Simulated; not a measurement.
# Cd2Ba2Ga2, a composed functional: a self-consistent calculation at fixed positions

Program: an electronic-structure code (development build), plane waves with its own PAW datasets. The cell is a known structure type with other elements put in, then strained and with its atoms displaced. It was generated, and needn't be a real material.

## Input

Lengths are in Å, energies in eV and positions fractional. Keys for the starting density, mixing and convergence are left out.

```yaml
crystal:
  lattice:
    - [4.687103, -0.017088, 0.019863]
    - [-2.35835, 4.03718, -0.005221]
    - [0.039714, 0.010876, 9.283587]
  atoms:
    - { symbol: Cd, position: [0.351379, 0.687551, 0.258449] }
    - { symbol: Cd, position: [0.679809, 0.340554, 0.747638] }
    - { symbol: Ba, position: [0.997377, 0.00314, 0.001417] }
    - { symbol: Ba, position: [0.995084, 0.997713, 0.502151] }
    - { symbol: Ga, position: [0.335011, 0.662978, 0.75408] }
    - { symbol: Ga, position: [0.680738, 0.355177, 0.249556] }
kpoints:
  mp_grid: { grid: [5, 5, 2], shift: [0.0, 0.0, 0.5] }
magnetization:
  spin_polarized: false
scf:
  occupations: { method: fermi_dirac }
  lower_state_search: "off"
hamiltonian:
  pseudopotentials: { kind: paw }
  xc: { exchange: r2scan, correlation: pbesol }
basis:
  ecutwfc: 500
```

## Result

- Free energy: -36095.9092 eV per cell, -6015.9849 eV per atom (its zero depends on the PAW datasets)
- Energy extrapolated to zero smearing: -36095.7990 eV per cell
- Valence electrons: 86
- k-points at the start of the run: 25
- Spin: not polarised

Electrons near each atom are the smooth valence density's integral over a sphere (radii in Å: Cd 1.40, Ba 1.40, Ga 1.40). The spheres may overlap, only waves up to 11 Å⁻¹ are summed, and the values aren't ionic charges.

| Atom | Electrons |
|---|---|
| Cd 1 | 18.87 |
| Cd 2 | 18.88 |
| Ba 3 | 7.36 |
| Ba 4 | 7.37 |
| Ga 5 | 12.04 |
| Ga 6 | 12.03 |

Long-wave Fourier components of the smooth valence density, as its integral over the cell times exp(-iG·r), in electrons:

| h k l | d, Å | Re | Im |
|---|---|---|---|
| 0 0 1 | 9.283 | -0.94 | 0.06 |
| 0 0 2 | 4.642 | -43.4 | 1.51 |
| 1 -1 0 | 4.064 | -15.9 | 0.37 |
| 1 0 0 | 4.038 | -15.5 | 2.33 |
| 0 1 0 | 4.029 | -16.1 | 1.95 |
| 1 -1 1 | 3.732 | 8.33 | -0.58 |
| 1 0 1 | 3.715 | -7.59 | 1.86 |
| 1 -1 -1 | 3.715 | -7.51 | 0.17 |
| 0 1 1 | 3.699 | 10.4 | -1.93 |
| 0 1 -1 | 3.692 | -9.86 | 0.90 |
| 1 0 -1 | 3.692 | 8.42 | -1.49 |
| 0 0 3 | 3.094 | 2.02 | -0.09 |
| 1 -1 2 | 3.067 | 27.8 | -0.71 |
| 1 0 2 | 3.060 | 31.5 | -2.77 |

This state isn't known to be the ground state.
